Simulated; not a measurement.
# ScPd3SiRhH6O2, PBEsol: a self-consistent calculation at fixed positions

Program: an electronic-structure code (development build), plane waves with its own PAW datasets. The cell is a stack of two films. It was generated, and needn't be a real material.

## Input

Lengths are in Å, energies in eV and positions fractional. Keys for the starting density, mixing and convergence are left out.

```yaml
crystal:
  lattice:
    - [4.239988, 0.003991, -0.057997]
    - [0.009334, -4.317549, -0.030564]
    - [-0.125132, 0.065147, 9.219865]
  atoms:
    - { symbol: Sc, position: [0.751856, 0.122968, 0.308099] }
    - { symbol: Pd, position: [0.246674, 0.119456, 0.101293] }
    - { symbol: Pd, position: [0.74756, 0.61779, 0.105858] }
    - { symbol: Pd, position: [0.256129, 0.620823, 0.310878] }
    - { symbol: Si, position: [0.259973, 0.618181, 0.101951] }
    - { symbol: Rh, position: [0.962624, 0.294794, 0.902777] }
    - { symbol: H, position: [0.889662, 0.831019, 0.517956] }
    - { symbol: H, position: [0.82993, 0.563449, 0.788093] }
    - { symbol: O, position: [0.414251, 0.769039, 0.689912] }
    - { symbol: O, position: [0.305527, 0.630826, 0.613064] }
    - { symbol: H, position: [0.123514, 0.132494, 0.746651] }
    - { symbol: H, position: [0.589083, 0.257019, 0.561954] }
    - { symbol: H, position: [0.277919, 0.511945, 0.932025] }
    - { symbol: H, position: [0.649897, 0.088878, 0.878099] }
kpoints:
  mp_grid: { grid: [4, 4, 2], shift: [0.0, 0.0, 0.0] }
magnetization:
  spin_polarized: false
scf:
  occupations: { method: fermi_dirac, width: 0.0544 }
  lower_state_search: "off"
hamiltonian:
  pseudopotentials: { kind: paw }
  xc: pbesol
basis:
  ecutwfc: 420
```

## Result

- Free energy: -30992.4382 eV per cell, -2213.7456 eV per atom (its zero depends on the PAW datasets)
- Energy extrapolated to zero smearing: -30992.4040 eV per cell
- Valence electrons: 104
- k-points at the start of the run: 20
- Spin: not polarised

Electrons near each atom are the smooth valence density's integral over a sphere (radii in Å: Sc 1.40, Pd 1.40, Si 1.40, Rh 1.40, H 0.66, O 0.95). The spheres may overlap, only waves up to 11 Å⁻¹ are summed, and the values aren't ionic charges.

| Atom | Electrons |
|---|---|
| Sc 1 | 9.36 |
| Pd 2 | 17.92 |
| Pd 3 | 17.85 |
| Pd 4 | 17.60 |
| Si 5 | 6.17 |
| Rh 6 | 16.84 |
| H 7 | 0.50 |
| H 8 | 0.60 |
| O 9 | 6.63 |
| O 10 | 6.63 |
| H 11 | 0.56 |
| H 12 | 0.48 |
| H 13 | 0.73 |
| H 14 | 0.64 |

Long-wave Fourier components of the smooth valence density, as its integral over the cell times exp(-iG·r), in electrons:

| h k l | d, Å | Re | Im |
|---|---|---|---|
| 0 0 1 | 9.217 | 26.6 | -26.3 |
| 0 0 2 | 4.608 | -6.26 | -9.54 |
| 0 1 0 | 4.317 | -12.9 | 0.58 |
| 1 0 0 | 4.239 | 6.77 | -11.5 |
| 0 1 -1 | 3.931 | -6.63 | -17.2 |
| 1 0 -1 | 3.892 | 16.2 | 3.45 |
| 0 1 1 | 3.889 | 5.34 | -13.6 |
| 1 0 1 | 3.812 | 9.06 | 9.47 |
| 0 1 -2 | 3.173 | -12.8 | -6.31 |
| 1 0 -2 | 3.163 | 10.7 | -8.78 |
| 0 1 2 | 3.129 | 15.0 | -11.2 |
| 1 0 2 | 3.078 | 0.80 | 18.4 |
| 0 0 3 | 3.072 | 8.52 | -1.92 |
| 1 1 0 | 3.026 | 2.88 | -15.5 |

This state isn't known to be the ground state.
